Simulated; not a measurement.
# RbF3V, PBE +U: a self-consistent calculation at fixed positions

Program: an electronic-structure code (development build), plane waves with its own PAW datasets. The cell is strained, with displaced atoms. It was generated, and needn't be a real material.

## Input

Lengths are in Å, energies in eV and positions fractional. Keys for the starting density, mixing and convergence are left out.

```yaml
crystal:
  lattice:
    - [4.051884, 0.001152, -0.053849]
    - [0.001152, 4.177206, -0.031083]
    - [-0.053849, -0.031083, 4.095433]
  atoms:
    - { symbol: Rb, position: [0.009942, 0.996684, 0.970257] }
    - { symbol: F, position: [0.533254, 0.48135, 0.033308] }
    - { symbol: F, position: [0.015481, 0.504232, 0.564858] }
    - { symbol: F, position: [0.501382, 0.018724, 0.519781] }
    - { symbol: V, position: [0.484413, 0.473044, 0.499883] }
kpoints:
  mp_grid: { grid: [5, 4, 5], shift: [0.5, 0.0, 0.5] }
magnetization:
  spin_polarized: true
scf:
  occupations: { method: fermi_dirac }
hamiltonian:
  pseudopotentials: { kind: paw }
  xc: pbe
  hubbard:
    projectors: all-electron-ortho-atomic
    sites: [{ species: V, l: d, u_eff: 5.67 }]
basis:
  ecutwfc: 420
```

## Result

- Free energy: -8607.3835 eV per cell, -1721.4767 eV per atom (its zero depends on the PAW datasets)
- Energy extrapolated to zero smearing: -8607.3835 eV per cell
- Valence electrons: 43
- k-points at the start of the run: 51
- Spin: collinear
- Total spin moment of the cell: about 3.0 μB

Electrons near each atom are the smooth valence density's integral over a sphere (radii in Å: Rb 1.40, F 0.96, V 1.40). The spheres may overlap, only waves up to 11 Å⁻¹ are summed, and the values aren't ionic charges. The spin moments are the program's own, from other spheres that don't overlap.

| Atom | Electrons | Spin moment, μB |
|---|---|---|
| Rb 1 | 7.52 | 0.00 |
| F 2 | 6.78 | 0.02 |
| F 3 | 6.79 | 0.02 |
| F 4 | 6.78 | 0.02 |
| V 5 | 12.61 | 2.10 |

Eigenvalues of the Hubbard occupation matrices (spin up; spin down):

- V 5 3d: 0.11 0.11 0.99 1.00 1.00; 0.03 0.04 0.04 0.09 0.09

Long-wave Fourier components of the smooth valence density, as its integral over the cell times exp(-iG·r), in electrons:

| h k l | d, Å | Re | Im |
|---|---|---|---|
| 0 1 0 | 4.177 | -10.3 | -2.87 |
| 0 0 1 | 4.094 | -10.1 | 3.00 |
| 1 0 0 | 4.051 | -10.2 | -0.58 |
| 0 1 -1 | 2.946 | 6.61 | 0.96 |
| 1 0 -1 | 2.918 | 6.88 | -1.23 |
| 1 1 0 | 2.908 | 6.53 | 2.88 |
| 1 -1 0 | 2.908 | 6.50 | -2.88 |
| 0 1 1 | 2.902 | 6.23 | 1.75 |
| 1 0 1 | 2.842 | 7.60 | 5.37 |
| 1 1 -1 | 2.405 | 10.1 | -0.66 |
| 1 -1 -1 | 2.380 | 9.53 | 1.88 |
| 1 -1 1 | 2.361 | 8.77 | -3.88 |
| 1 1 1 | 2.339 | 9.10 | -6.39 |
| 0 2 0 | 2.088 | 20.2 | 1.88 |

This state isn't known to be the ground state.
